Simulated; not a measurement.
# Ce6As3B2Br3, BLYP: a self-consistent calculation at fixed positions

Program: an electronic-structure code (development build), plane waves with its own PAW datasets. The cell is a known structure type with other elements put in, then strained and with its atoms displaced. It was generated, and needn't be a real material.

## Input

Lengths are in Å, energies in eV and positions fractional. Keys for the starting density, mixing and convergence are left out.

```yaml
crystal:
  lattice:
    - [9.297004, -0.041436, -0.221294]
    - [-0.018445, 3.925123, -0.049407]
    - [-4.475215, -0.102944, 9.92259]
  atoms:
    - { symbol: Ce, position: [0.377077, 0.492461, 0.228922] }
    - { symbol: Ce, position: [0.627301, 0.495813, 0.779766] }
    - { symbol: Ce, position: [0.280258, 0.996236, 0.482331] }
    - { symbol: Ce, position: [0.716976, 0.992966, 0.517862] }
    - { symbol: As, position: [0.50385, 0.485266, 0.500848] }
    - { symbol: B, position: [0.091685, 0.01316, 0.062392] }
    - { symbol: B, position: [0.903918, 0.006173, 0.938115] }
    - { symbol: Br, position: [0.653874, 0.995644, 0.191746] }
    - { symbol: Br, position: [0.350706, 0.999542, 0.816551] }
    - { symbol: Br, position: [0.996539, 0.497843, 0.498262] }
    - { symbol: Ce, position: [0.942041, 0.49481, 0.160282] }
    - { symbol: Ce, position: [0.055516, 0.499916, 0.83455] }
    - { symbol: As, position: [0.165103, 0.994529, 0.226334] }
    - { symbol: As, position: [0.828677, 0.008109, 0.767786] }
kpoints:
  mp_grid: { grid: [2, 5, 2], shift: [0.0, 0.5, 0.5] }
magnetization:
  spin_polarized: false
scf:
  occupations: { method: fermi_dirac }
  lower_state_search: "off"
hamiltonian:
  pseudopotentials: { kind: paw }
  xc: blyp
basis:
  ecutwfc: 420
```

## Result

- Free energy: -62874.0898 eV per cell, -4491.0064 eV per atom (its zero depends on the PAW datasets)
- Energy extrapolated to zero smearing: -62873.3786 eV per cell
- Valence electrons: 144
- k-points at the start of the run: 10
- Spin: not polarised

Electrons near each atom are the smooth valence density's integral over a sphere (radii in Å: Ce 1.40, As 1.40, B 1.15, Br 1.40). The spheres may overlap, only waves up to 11 Å⁻¹ are summed, and the values aren't ionic charges.

| Atom | Electrons |
|---|---|
| Ce 1 | 9.50 |
| Ce 2 | 9.49 |
| Ce 3 | 9.54 |
| Ce 4 | 9.60 |
| As 5 | 14.65 |
| B 6 | 3.67 |
| B 7 | 3.47 |
| Br 8 | 6.08 |
| Br 9 | 6.08 |
| Br 10 | 6.11 |
| Ce 11 | 9.44 |
| Ce 12 | 9.42 |
| As 13 | 15.31 |
| As 14 | 15.26 |

Long-wave Fourier components of the smooth valence density, as its integral over the cell times exp(-iG·r), in electrons:

| h k l | d, Å | Re | Im |
|---|---|---|---|
| 0 0 1 | 9.811 | -13.8 | 0.04 |
| 1 0 -1 | 8.424 | 50.3 | -0.18 |
| 1 0 0 | 8.383 | 4.00 | 1.25 |
| 1 0 -2 | 5.366 | -16.0 | 1.18 |
| 1 0 1 | 5.334 | -3.74 | -0.65 |
| 0 0 2 | 4.905 | -17.6 | 0.02 |
| 2 0 -1 | 4.650 | 8.52 | 1.13 |
| 2 0 -2 | 4.212 | 17.4 | -0.10 |
| 2 0 0 | 4.191 | 0.33 | -0.80 |
| 0 1 0 | 3.924 | 6.94 | -1.74 |
| 0 1 -1 | 3.676 | 3.57 | 0.44 |
| 1 0 -3 | 3.624 | -14.4 | 1.51 |
| 0 1 1 | 3.612 | 5.09 | 0.23 |
| 1 0 2 | 3.607 | -10.7 | -1.25 |

This state isn't known to be the ground state.
